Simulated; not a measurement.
# Ca2Cl2Te2, HSE06: a self-consistent calculation at fixed positions

Program: an electronic-structure code (development build), plane waves with its own PAW datasets. The cell is a known structure type with other elements put in, then strained and with its atoms displaced. It was generated, and needn't be a real material.

## Input

Lengths are in Å, energies in eV and positions fractional. Keys for the starting density, mixing and convergence are left out.

```yaml
crystal:
  lattice:
    - [4.364578, 0.090348, -0.053951]
    - [0.090348, 4.259875, -0.042049]
    - [-0.094463, -0.073624, 7.71072]
  atoms:
    - { symbol: Ca, position: [0.264921, 0.259878, 0.192728] }
    - { symbol: Ca, position: [0.739423, 0.736004, 0.807941] }
    - { symbol: Cl, position: [0.217512, 0.215848, 0.627393] }
    - { symbol: Cl, position: [0.776261, 0.764219, 0.357806] }
    - { symbol: Te, position: [0.75778, 0.258966, 2.4e-05] }
    - { symbol: Te, position: [0.264563, 0.769884, 0.986944] }
kpoints:
  mp_grid: { grid: [3, 3, 1], shift: [0, 0, 0] }
magnetization:
  spin_polarized: false
scf:
  occupations: { method: cold, width: 0.2745 }
hamiltonian:
  pseudopotentials: { kind: paw }
  xc: hse06
basis:
  ecutwfc: 420
```

## Result

The hybrid ran on the mesh above. Its free energy and density were then corrected to a 4×4×3 mesh, by adding the change that a PBE run showed between the two meshes.

- Free energy: -19766.7509 eV per cell, -3294.4585 eV per atom (its zero depends on the PAW datasets)
- Valence electrons: 66
- k-points at the start of the run: 5
- Spin: not polarised

Electrons near each atom are the smooth valence density's integral over a sphere (radii in Å: Ca 1.40, Cl 1.28, Te 1.40). The spheres may overlap, only waves up to 11 Å⁻¹ are summed, and the values aren't ionic charges.

| Atom | Electrons |
|---|---|
| Ca 1 | 8.80 |
| Ca 2 | 8.94 |
| Cl 3 | 6.20 |
| Cl 4 | 6.20 |
| Te 5 | 14.55 |
| Te 6 | 14.55 |

Long-wave Fourier components of the smooth valence density, as its integral over the cell times exp(-iG·r), in electrons:

| h k l | d, Å | Re | Im |
|---|---|---|---|
| 0 0 1 | 7.708 | 26.8 | 0.79 |
| 1 0 0 | 4.361 | 0.24 | 0.11 |
| 0 1 0 | 4.256 | 1.29 | 0.03 |
| 0 0 2 | 3.854 | 11.4 | 1.79 |
| 1 0 -1 | 3.835 | 2.54 | 0.26 |
| 1 0 1 | 3.757 | -6.53 | 0.58 |
| 0 1 -1 | 3.756 | 5.78 | -0.14 |
| 0 1 1 | 3.697 | -6.84 | 0.52 |
| 1 1 0 | 3.111 | 0.78 | -3.69 |
| 1 -1 0 | 2.985 | -0.77 | -0.98 |
| 1 0 -2 | 2.923 | 12.7 | -0.26 |
| 1 1 -1 | 2.916 | 15.0 | -3.60 |
| 0 1 -2 | 2.884 | 16.4 | -0.40 |
| 1 1 1 | 2.855 | 21.3 | -1.44 |

This state isn't known to be the ground state.
